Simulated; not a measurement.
# Ge3V, r2SCANh: a self-consistent calculation at fixed positions

Program: an electronic-structure code (development build), plane waves with its own PAW datasets. The cell is a known structure type with other elements put in, then strained and with its atoms displaced. It was generated, and needn't be a real material.

## Input

Lengths are in Å, energies in eV and positions fractional. Keys for the starting density, mixing and convergence are left out.

```yaml
crystal:
  lattice:
    - [3.842063, 0.01449, 0.007587]
    - [0.01449, 3.904417, -0.011628]
    - [0.007587, -0.011628, 3.874645]
  atoms:
    - { symbol: Ge, position: [0.044782, 0.540173, 0.504783] }
    - { symbol: Ge, position: [0.539128, 0.013205, 0.497691] }
    - { symbol: Ge, position: [0.519064, 0.542254, 0.98272] }
    - { symbol: V, position: [0.059221, 0.96716, 0.989361], spin: 2.0 }
kpoints:
  mp_grid: { grid: [3, 3, 3], shift: [0, 0, 0] }
magnetization:
  spin_polarized: true
scf:
  occupations: { method: fermi_dirac, width: 0.0963 }
hamiltonian:
  pseudopotentials: { kind: paw }
  xc: r2scanh
basis:
  ecutwfc: 500
```

## Result

The hybrid ran on the mesh above. Its free energy and density were then corrected to a 5×5×5 mesh, by adding the change that an r2SCAN run showed between the two meshes.

- Free energy: -15821.8800 eV per cell, -3955.4700 eV per atom (its zero depends on the PAW datasets)
- Valence electrons: 55
- k-points at the start of the run: 14
- Spin: collinear
- Total spin moment of the cell: about 2.3 μB

Electrons near each atom are the smooth valence density's integral over a sphere (radii in Å: Ge 1.40, V 1.40). The spheres may overlap, only waves up to 11 Å⁻¹ are summed, and the values aren't ionic charges. The spin moments are the program's own, from other spheres that don't overlap.

| Atom | Electrons | Spin moment, μB |
|---|---|---|
| Ge 1 | 13.34 | -0.03 |
| Ge 2 | 13.27 | -0.04 |
| Ge 3 | 13.34 | -0.02 |
| V 4 | 12.39 | 1.95 |

Long-wave Fourier components of the smooth valence density, as its integral over the cell times exp(-iG·r), in electrons:

| h k l | d, Å | Re | Im |
|---|---|---|---|
| 0 1 0 | 3.904 | -0.69 | 6.80 |
| 0 0 1 | 3.875 | -1.24 | 2.02 |
| 1 0 0 | 3.842 | -1.87 | -2.64 |
| 0 1 -1 | 2.759 | -1.00 | 3.40 |
| 1 1 0 | 2.749 | -0.37 | 2.95 |
| 0 1 1 | 2.742 | -1.92 | 1.71 |
| 1 0 1 | 2.734 | -1.56 | -1.55 |
| 1 -1 0 | 2.728 | -2.68 | -1.27 |
| 1 0 -1 | 2.723 | -1.94 | -1.35 |
| 1 1 -1 | 2.243 | 27.9 | -11.8 |
| 1 1 1 | 2.240 | 28.4 | -9.50 |
| 1 -1 1 | 2.238 | 29.2 | -2.87 |
| 1 -1 -1 | 2.223 | 28.7 | -5.03 |
| 0 2 0 | 1.952 | 24.5 | -5.97 |

This state isn't known to be the ground state.
